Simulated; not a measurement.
# Pd2InF, PBE: a self-consistent calculation at fixed positions

Program: an electronic-structure code (development build), plane waves with its own PAW datasets. The cell is disordered. It was generated, and needn't be a real material.

## Input

Lengths are in Å, energies in eV and positions fractional. Keys for the starting density, mixing and convergence are left out.

```yaml
crystal:
  lattice:
    - [3.325289, 0.533548, 0.963389]
    - [0.549643, 4.823698, -0.151027]
    - [0.4274, -0.526472, 4.311502]
  atoms:
    - { symbol: Pd, position: [0.068307, 0.585264, 0.232067] }
    - { symbol: Pd, position: [0.612629, 0.867197, 0.904563] }
    - { symbol: In, position: [0.152653, 0.158265, 0.579724] }
    - { symbol: F, position: [0.354634, 0.553553, 0.681363] }
kpoints:
  mp_grid: { grid: [6, 4, 5], shift: [0.5, 0.5, 0.5] }
magnetization:
  spin_polarized: false
scf:
  occupations: { method: fermi_dirac }
hamiltonian:
  pseudopotentials: { kind: paw }
  xc: pbe
basis:
  ecutwfc: 420
```

## Result

- Free energy: -20350.5814 eV per cell, -5087.6454 eV per atom (its zero depends on the PAW datasets)
- Energy extrapolated to zero smearing: -20350.5573 eV per cell
- Valence electrons: 56
- k-points at the start of the run: 60
- Spin: not polarised

Electrons near each atom are the smooth valence density's integral over a sphere (radii in Å: Pd 1.40, In 1.40, F 0.96). The spheres may overlap, only waves up to 11 Å⁻¹ are summed, and the values aren't ionic charges.

| Atom | Electrons |
|---|---|
| Pd 1 | 17.19 |
| Pd 2 | 17.29 |
| In 3 | 11.43 |
| F 4 | 6.69 |

Long-wave Fourier components of the smooth valence density, as its integral over the cell times exp(-iG·r), in electrons:

| h k l | d, Å | Re | Im |
|---|---|---|---|
| 0 1 0 | 4.555 | -3.18 | 12.2 |
| 0 0 1 | 3.966 | 2.46 | 3.84 |
| 0 1 -1 | 3.446 | 1.38 | 0.74 |
| 1 0 1 | 3.125 | -11.2 | -3.63 |
| 1 0 0 | 3.112 | 2.88 | -7.90 |
| 1 1 0 | 3.070 | -16.8 | 4.13 |
| 1 1 1 | 2.744 | 1.03 | 7.08 |
| 0 1 1 | 2.679 | 5.82 | 21.8 |
| 1 -1 1 | 2.437 | -17.9 | 19.3 |
| 0 2 0 | 2.277 | 4.68 | -6.93 |
| 1 -1 0 | 2.254 | -1.93 | 12.2 |
| 0 2 -1 | 2.229 | 7.76 | 14.2 |
| 1 2 0 | 2.206 | -13.9 | -17.6 |
| 1 1 -1 | 2.200 | -15.0 | 0.87 |

This state isn't known to be the ground state.
